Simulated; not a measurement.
# PrBCo3, r2SCAN: a self-consistent calculation at fixed positions

Program: an electronic-structure code (development build), plane waves with its own PAW datasets. The cell is a known structure type with other elements put in, then strained and with its atoms displaced. It was generated, and needn't be a real material.

## Input

Lengths are in Å, energies in eV and positions fractional. Keys for the starting density, mixing and convergence are left out.

```yaml
crystal:
  lattice:
    - [4.225876, -0.081373, 0.066973]
    - [-0.081373, 4.085775, -0.028589]
    - [0.066973, -0.028589, 4.272671]
  atoms:
    - { symbol: Pr, position: [0.996798, 0.985039, 0.995671] }
    - { symbol: B, position: [0.504817, 0.489677, 0.497639] }
    - { symbol: Co, position: [0.99807, 0.494997, 0.504469] }
    - { symbol: Co, position: [0.503663, 0.003001, 0.500572] }
    - { symbol: Co, position: [0.486207, 0.484381, 0.993084] }
kpoints:
  mp_grid: { grid: [4, 5, 4], shift: [0.0, 0.0, 0.0] }
magnetization:
  spin_polarized: false
scf:
  occupations: { method: fermi_dirac }
  lower_state_search: standard
hamiltonian:
  pseudopotentials: { kind: paw }
  xc: r2scan
basis:
  ecutwfc: 500
```

## Result

- Free energy: -22498.2733 eV per cell, -4499.6547 eV per atom (its zero depends on the PAW datasets)
- Energy extrapolated to zero smearing: -22498.0899 eV per cell
- Valence electrons: 67
- k-points at the start of the run: 42
- Spin: not polarised

Electrons near each atom are the smooth valence density's integral over a sphere (radii in Å: Pr 1.40, B 1.15, Co 1.39). The spheres may overlap, only waves up to 11 Å⁻¹ are summed, and the values aren't ionic charges.

| Atom | Electrons |
|---|---|
| Pr 1 | 10.39 |
| B 2 | 2.95 |
| Co 3 | 16.66 |
| Co 4 | 16.74 |
| Co 5 | 16.64 |

Long-wave Fourier components of the smooth valence density, as its integral over the cell times exp(-iG·r), in electrons:

| h k l | d, Å | Re | Im |
|---|---|---|---|
| 0 0 1 | 4.271 | -8.35 | 1.30 |
| 1 0 0 | 4.222 | -8.29 | -0.52 |
| 0 1 0 | 4.083 | -8.32 | -1.52 |
| 1 0 1 | 3.050 | -5.59 | -1.56 |
| 1 -1 0 | 2.994 | -5.78 | -0.41 |
| 0 1 -1 | 2.970 | -5.81 | 0.69 |
| 1 0 -1 | 2.957 | -5.80 | -1.41 |
| 0 1 1 | 2.933 | -5.76 | -0.68 |
| 1 1 0 | 2.880 | -6.13 | 2.90 |
| 1 -1 1 | 2.489 | 36.9 | -0.35 |
| 1 -1 -1 | 2.416 | 36.1 | -0.78 |
| 1 1 1 | 2.401 | 35.6 | 2.64 |
| 1 1 -1 | 2.374 | 35.4 | 2.19 |
| 0 0 2 | 2.135 | 33.6 | 0.42 |

This state isn't known to be the ground state.
